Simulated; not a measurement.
# La4CuLiO8, revPBE: a self-consistent calculation at fixed positions

Program: an electronic-structure code (development build), plane waves with its own PAW datasets. The cell matches entry 1000268 of the Crystallography Open Database, at 0.985 times its volume per atom.

## Input

Lengths are in Å, energies in eV and positions fractional. Keys for the starting density, mixing and convergence are left out.

```yaml
crystal:
  lattice:
    - [-5.22485, 0.0, 0.0]
    - [0.0, -5.224153, 0.0]
    - [0.0, 2.612077, 6.543324]
  atoms:
    - { symbol: La, position: [0.0, 0.3622, 0.7244] }
    - { symbol: La, position: [0.0, 0.6378, 0.2756] }
    - { symbol: La, position: [0.5, 0.8622, 0.7244] }
    - { symbol: La, position: [0.5, 0.1378, 0.2756] }
    - { symbol: Cu, position: [0.0, 0.0, 0.0] }
    - { symbol: Li, position: [0.5, 0.5, 0.0] }
    - { symbol: O, position: [0.752, 0.767, 0.0] }
    - { symbol: O, position: [0.248, 0.233, 0.0] }
    - { symbol: O, position: [0.752, 0.233, 0.0] }
    - { symbol: O, position: [0.248, 0.767, 0.0] }
    - { symbol: O, position: [0.0, 0.1808, 0.3616] }
    - { symbol: O, position: [0.0, 0.8192, 0.6384] }
    - { symbol: O, position: [0.5, 0.6808, 0.3616] }
    - { symbol: O, position: [0.5, 0.3192, 0.6384] }
kpoints:
  mp_grid: { grid: [4, 4, 3], shift: [0.0, 0.0, 0.0] }
magnetization:
  spin_polarized: false
scf:
  occupations: { method: gaussian, width: 0.0821 }
  lower_state_search: "off"
hamiltonian:
  pseudopotentials: { kind: paw }
  xc: revpbe
basis:
  ecutwfc: 420
```

## Result

- Free energy: -36429.2230 eV per cell, -2602.0874 eV per atom (its zero depends on the PAW datasets)
- Energy extrapolated to zero smearing: -36429.2230 eV per cell
- Valence electrons: 114
- k-points at the start of the run: 21
- Spin: not polarised

Electrons near each atom are the smooth valence density's integral over a sphere (radii in Å: La 1.40, Cu 1.40, Li 1.40, O 0.95). The spheres may overlap, only waves up to 11 Å⁻¹ are summed, and the values aren't ionic charges.

| Atom | Electrons |
|---|---|
| La 1 | 8.25 |
| La 2 | 8.25 |
| La 3 | 8.29 |
| La 4 | 8.29 |
| Cu 5 | 20.63 |
| Li 6 | 4.10 |
| O 7 | 5.76 |
| O 8 | 5.76 |
| O 9 | 5.76 |
| O 10 | 5.76 |
| O 11 | 5.65 |
| O 12 | 5.65 |
| O 13 | 5.64 |
| O 14 | 5.64 |

Long-wave Fourier components of the smooth valence density, as the integral over the cell of the density times exp(-iG·r), in electrons:

| h k l | d, Å | Re | Im |
|---|---|---|---|
| 0 0 1 | 6.543 | 22.9 | 0.00 |
| 1 0 0 | 5.225 | 14.8 | 0.00 |
| 0 1 0 | 4.852 | 16.8 | 0.00 |
| 0 1 -1 | 4.852 | 16.8 | 0.00 |
| 1 0 1 | 4.083 | 14.1 | 0.00 |
| 1 0 -1 | 4.083 | 14.1 | 0.00 |
| 1 1 0 | 3.555 | 12.4 | 0.00 |
| 1 1 -1 | 3.555 | 12.4 | 0.00 |
| 1 -1 0 | 3.555 | 12.4 | 0.00 |
| 1 -1 1 | 3.555 | 12.4 | 0.00 |
| 0 1 1 | 3.348 | 15.1 | 0.00 |
| 0 1 -2 | 3.348 | 15.1 | 0.00 |
| 0 0 2 | 3.272 | 15.2 | 0.00 |
| 1 1 1 | 2.819 | 11.3 | 0.00 |

This state isn't known to be the ground state.
